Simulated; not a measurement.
# V6NaSe8, r2SCAN: a self-consistent calculation at fixed positions

Program: an electronic-structure code (development build), plane waves with its own PAW datasets. The cell is a known structure type with other elements put in, then strained and with its atoms displaced. It was generated, and needn't be a real material.

## Input

Lengths are in Å, energies in eV and positions fractional. Keys for the starting density, mixing and convergence are left out.

```yaml
crystal:
  lattice:
    - [4.771588, 2.718918, 3.841099]
    - [-4.647829, 2.718945, 3.689412]
    - [0.061903, -5.654851, 3.918785]
  atoms:
    - { symbol: V, position: [0.412615, 0.548548, 0.238698] }
    - { symbol: V, position: [0.236619, 0.408097, 0.551788] }
    - { symbol: V, position: [0.542806, 0.233513, 0.405687] }
    - { symbol: V, position: [0.583932, 0.443031, 0.761722] }
    - { symbol: V, position: [0.783457, 0.600922, 0.44212] }
    - { symbol: V, position: [0.451211, 0.770718, 0.594192] }
    - { symbol: Na, position: [0.971541, 0.010454, 0.004198] }
    - { symbol: Se, position: [0.750561, 0.367288, 0.116993] }
    - { symbol: Se, position: [0.102423, 0.767309, 0.382763] }
    - { symbol: Se, position: [0.377753, 0.120494, 0.762886] }
    - { symbol: Se, position: [0.252082, 0.611972, 0.879386] }
    - { symbol: Se, position: [0.892267, 0.254588, 0.629262] }
    - { symbol: Se, position: [0.640385, 0.906817, 0.232577] }
    - { symbol: Se, position: [0.215986, 0.239209, 0.227513] }
    - { symbol: Se, position: [0.778145, 0.790873, 0.771951] }
kpoints:
  mp_grid: { grid: [3, 3, 3], shift: [0.0, 0.0, 0.0] }
magnetization:
  spin_polarized: false
scf:
  occupations: { method: fermi_dirac }
  lower_state_search: "off"
hamiltonian:
  pseudopotentials: { kind: paw }
  xc: r2scan
basis:
  ecutwfc: 500
```

## Result

- Free energy: -62826.1385 eV per cell, -4188.4092 eV per atom (its zero depends on the PAW datasets)
- Energy extrapolated to zero smearing: -62825.8950 eV per cell
- Valence electrons: 215
- k-points at the start of the run: 14
- Spin: not polarised

Electrons near each atom are the smooth valence density's integral over a sphere (radii in Å: V 1.40, Na 1.40, Se 1.40). The spheres may overlap, only waves up to 11 Å⁻¹ are summed, and the values aren't ionic charges.

| Atom | Electrons |
|---|---|
| V 1 | 12.15 |
| V 2 | 12.28 |
| V 3 | 12.22 |
| V 4 | 12.19 |
| V 5 | 12.12 |
| V 6 | 12.12 |
| Na 7 | 8.43 |
| Se 8 | 15.07 |
| Se 9 | 15.06 |
| Se 10 | 15.09 |
| Se 11 | 15.07 |
| Se 12 | 15.06 |
| Se 13 | 15.05 |
| Se 14 | 15.19 |
| Se 15 | 15.12 |

Long-wave Fourier components of the smooth valence density, as its integral over the cell times exp(-iG·r), in electrons:

| h k l | d, Å | Re | Im |
|---|---|---|---|
| 0 0 1 | 6.878 | -24.2 | 0.45 |
| 1 0 0 | 6.701 | -22.1 | 2.23 |
| 0 1 0 | 6.524 | -22.5 | -4.47 |
| 1 0 -1 | 4.802 | 4.19 | 4.94 |
| 0 1 -1 | 4.798 | 12.7 | -1.80 |
| 1 0 1 | 4.797 | 3.77 | 0.64 |
| 1 -1 0 | 4.708 | 12.9 | 4.07 |
| 0 1 1 | 4.671 | 3.83 | -3.48 |
| 1 1 0 | 4.642 | 2.09 | 8.90 |
| 1 -1 1 | 3.919 | 4.99 | 4.33 |
| 1 1 -1 | 3.884 | 7.39 | 0.92 |
| 1 -1 -1 | 3.852 | 8.50 | 5.75 |
| 1 1 1 | 3.813 | 19.8 | 0.84 |
| 0 0 2 | 3.439 | -33.6 | -0.52 |

This state isn't known to be the ground state.
